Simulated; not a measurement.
# F2S2Er2, PBE: a self-consistent calculation at fixed positions

Program: an electronic-structure code (development build), plane waves with its own PAW datasets. The cell matches entry 1532174 of the Crystallography Open Database, at 1.028 times its volume per atom.

## Input

Lengths are in Å, energies in eV and positions fractional. Keys for the starting density, mixing and convergence are left out.

```yaml
crystal:
  lattice:
    - [3.780833, 0.0, 0.0]
    - [0.0, 3.780833, 0.0]
    - [0.0, 0.0, 6.876573]
  atoms:
    - { symbol: F, position: [0.75, 0.25, 0.0] }
    - { symbol: F, position: [0.25, 0.75, 0.0] }
    - { symbol: S, position: [0.25, 0.25, 0.6449] }
    - { symbol: S, position: [0.75, 0.75, 0.3551] }
    - { symbol: Er, position: [0.25, 0.25, 0.22864] }
    - { symbol: Er, position: [0.75, 0.75, 0.77136] }
kpoints:
  mp_grid: { grid: [5, 5, 3], shift: [0.0, 0.0, 0.5] }
magnetization:
  spin_polarized: false
scf:
  occupations: { method: fermi_dirac }
  lower_state_search: "off"
hamiltonian:
  pseudopotentials: { kind: paw }
  xc: pbe
basis:
  ecutwfc: 420
```

## Result

- Free energy: -27603.3697 eV per cell, -4600.5616 eV per atom (its zero depends on the PAW datasets)
- Energy extrapolated to zero smearing: -27602.7898 eV per cell
- Valence electrons: 70
- k-points at the start of the run: 12
- Spin: not polarised

Electrons near each atom are the smooth valence density's integral over a sphere (radii in Å: F 0.96, S 1.32, Er 1.40). The spheres may overlap, only waves up to 11 Å⁻¹ are summed, and the values aren't ionic charges.

| Atom | Electrons |
|---|---|
| F 1 | 6.72 |
| F 2 | 6.72 |
| S 3 | 5.36 |
| S 4 | 5.36 |
| Er 5 | 19.88 |
| Er 6 | 19.88 |

Long-wave Fourier components of the smooth valence density, as its integral over the cell times exp(-iG·r), in electrons:

| h k l | d, Å | Re | Im |
|---|---|---|---|
| 0 0 1 | 6.877 | 12.3 | 0.00 |
| 0 0 2 | 3.438 | -20.3 | 0.00 |
| 0 1 1 | 3.313 | -25.5 | 0.00 |
| 0 1 -1 | 3.313 | 25.5 | 0.00 |
| 1 0 1 | 3.313 | -25.5 | 0.00 |
| 1 0 -1 | 3.313 | 25.5 | 0.00 |
| 1 1 0 | 2.674 | -20.7 | 0.00 |
| 1 -1 0 | 2.674 | 20.7 | 0.00 |
| 0 1 2 | 2.544 | -10.4 | 0.00 |
| 0 1 -2 | 2.544 | 10.4 | 0.00 |
| 1 0 2 | 2.544 | -10.4 | 0.00 |
| 1 0 -2 | 2.544 | 10.4 | 0.00 |
| 1 1 1 | 2.492 | 8.57 | 0.00 |
| 1 1 -1 | 2.492 | 8.57 | 0.00 |

This state isn't known to be the ground state.
